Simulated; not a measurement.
# NiO2H, r2SCAN: a self-consistent calculation at fixed positions

Program: an electronic-structure code (development build), plane waves with its own PAW datasets. The cell is a crystal's, with a point defect. It was generated, and needn't be a real material.

## Input

Lengths are in Å, energies in eV and positions fractional. Keys for the starting density, mixing and convergence are left out.

```yaml
crystal:
  lattice:
    - [2.882304, -0.054206, -0.039514]
    - [-1.488096, 2.535723, 0.025356]
    - [-1.518428, 0.873393, 4.601503]
  atoms:
    - { symbol: Ni, position: [0.032998, 0.019236, 0.999366] }
    - { symbol: O, position: [0.368945, 0.553883, 0.208688] }
    - { symbol: O, position: [0.567322, 0.383711, 0.806682] }
    - { symbol: H, position: [0.456107, 0.490919, 0.479464] }
kpoints:
  mp_grid: { grid: [7, 7, 4], shift: [0.5, 0.5, 0.0] }
magnetization:
  spin_polarized: false
scf:
  occupations: { method: fermi_dirac }
  lower_state_search: "off"
hamiltonian:
  pseudopotentials: { kind: paw }
  xc: r2scan
basis:
  ecutwfc: 500
```

## Result

- Free energy: -6996.1904 eV per cell, -1749.0476 eV per atom (its zero depends on the PAW datasets)
- Energy extrapolated to zero smearing: -6996.1465 eV per cell
- Valence electrons: 31
- k-points at the start of the run: 99
- Spin: not polarised

Electrons near each atom are the smooth valence density's integral over a sphere (radii in Å: Ni 1.38, O 0.95, H 0.66). The spheres may overlap, only waves up to 11 Å⁻¹ are summed, and the values aren't ionic charges.

| Atom | Electrons |
|---|---|
| Ni 1 | 18.98 |
| O 2 | 5.77 |
| O 3 | 5.75 |
| H 4 | 0.62 |

Long-wave Fourier components of the smooth valence density, as its integral over the cell times exp(-iG·r), in electrons:

| h k l | d, Å | Re | Im |
|---|---|---|---|
| 0 0 1 | 4.579 | 18.1 | -0.18 |
| 1 -1 -1 | 2.508 | 5.96 | -1.46 |
| 0 1 0 | 2.465 | 5.18 | -2.78 |
| 1 0 0 | 2.411 | 5.37 | -3.77 |
| 1 -1 0 | 2.362 | 15.1 | -0.92 |
| 0 1 1 | 2.358 | 13.7 | -1.04 |
| 1 0 -1 | 2.330 | 14.0 | -1.82 |
| 0 0 2 | 2.289 | 6.11 | 0.73 |
| 1 -1 -2 | 2.067 | 5.66 | -1.60 |
| 0 1 -1 | 2.021 | 6.36 | -2.47 |
| 1 0 1 | 1.979 | 5.72 | -2.72 |
| 0 1 2 | 1.855 | 14.8 | -0.67 |
| 1 0 -2 | 1.851 | 14.5 | -0.54 |
| 1 -1 1 | 1.841 | 14.7 | -1.13 |

This state isn't known to be the ground state.
